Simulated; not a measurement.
# C4Se4Hg6, r2SCAN: a self-consistent calculation at fixed positions

Program: an electronic-structure code (development build), plane waves with its own PAW datasets. The cell is a known structure type with other elements put in, then strained and with its atoms displaced. It was generated, and needn't be a real material.

## Input

Lengths are in Å, energies in eV and positions fractional. Keys for the starting density, mixing and convergence are left out.

```yaml
crystal:
  lattice:
    - [-4.127102, 4.137772, 4.147754]
    - [4.126898, -4.123077, 4.132856]
    - [4.131559, 4.127534, -4.13306]
  atoms:
    - { symbol: C, position: [0.074761, 0.072016, 0.073414] }
    - { symbol: C, position: [0.492363, 0.983078, 0.402594] }
    - { symbol: C, position: [0.409945, 0.491674, 0.002851] }
    - { symbol: C, position: [0.988958, 0.413324, 0.48875] }
    - { symbol: Se, position: [0.572927, 0.578975, 0.577175] }
    - { symbol: Se, position: [0.512305, 0.004916, 0.917129] }
    - { symbol: Se, position: [0.910504, 0.494696, 0.997277] }
    - { symbol: Se, position: [0.037517, 0.934652, 0.517327] }
    - { symbol: Hg, position: [0.252245, 0.581785, 0.330211] }
    - { symbol: Hg, position: [0.755766, 0.918308, 0.170951] }
    - { symbol: Hg, position: [0.32501, 0.23401, 0.559726] }
    - { symbol: Hg, position: [0.176745, 0.745922, 0.914756] }
    - { symbol: Hg, position: [0.586612, 0.344232, 0.254497] }
    - { symbol: Hg, position: [0.922122, 0.186537, 0.761413] }
kpoints:
  mp_grid: { grid: [3, 3, 3], shift: [0.5, 0.5, 0.0] }
magnetization:
  spin_polarized: false
scf:
  occupations: { method: cold, width: 0.0244 }
  lower_state_search: "off"
hamiltonian:
  pseudopotentials: { kind: paw }
  xc: r2scan
basis:
  ecutwfc: 500
```

## Result

- Free energy: -105860.1920 eV per cell, -7561.4423 eV per atom (its zero depends on the PAW datasets)
- Energy extrapolated to zero smearing: -105860.1920 eV per cell
- Valence electrons: 200
- k-points at the start of the run: 14
- Spin: not polarised

Electrons near each atom are the smooth valence density's integral over a sphere (radii in Å: C 1.06, Se 1.40, Hg 1.40). The spheres may overlap, only waves up to 11 Å⁻¹ are summed, and the values aren't ionic charges.

| Atom | Electrons |
|---|---|
| C 1 | 3.08 |
| C 2 | 3.09 |
| C 3 | 3.08 |
| C 4 | 3.09 |
| Se 5 | 15.25 |
| Se 6 | 15.12 |
| Se 7 | 15.22 |
| Se 8 | 15.23 |
| Hg 9 | 18.68 |
| Hg 10 | 18.61 |
| Hg 11 | 18.78 |
| Hg 12 | 18.61 |
| Hg 13 | 18.66 |
| Hg 14 | 18.66 |

Long-wave Fourier components of the smooth valence density, as its integral over the cell times exp(-iG·r), in electrons:

| h k l | d, Å | Re | Im |
|---|---|---|---|
| 1 0 0 | 5.860 | -0.23 | -5.61 |
| 1 0 -1 | 5.848 | 1.93 | 0.87 |
| 0 1 0 | 5.847 | -0.95 | -4.87 |
| 0 0 1 | 5.845 | -0.45 | -3.67 |
| 0 1 -1 | 5.840 | -0.88 | 1.62 |
| 1 -1 0 | 5.839 | -2.14 | 2.22 |
| 1 1 -1 | 4.140 | -50.1 | 4.53 |
| 1 -1 1 | 4.133 | -50.2 | 0.56 |
| 1 -1 -1 | 4.129 | -49.5 | 8.66 |
| 1 1 0 | 3.382 | 18.9 | 17.2 |
| 2 0 -1 | 3.381 | 12.8 | -21.8 |
| 1 0 1 | 3.380 | 17.8 | 32.1 |
| 2 -1 0 | 3.378 | -18.5 | 20.5 |
| 0 1 1 | 3.377 | 14.5 | 26.3 |

This state isn't known to be the ground state.
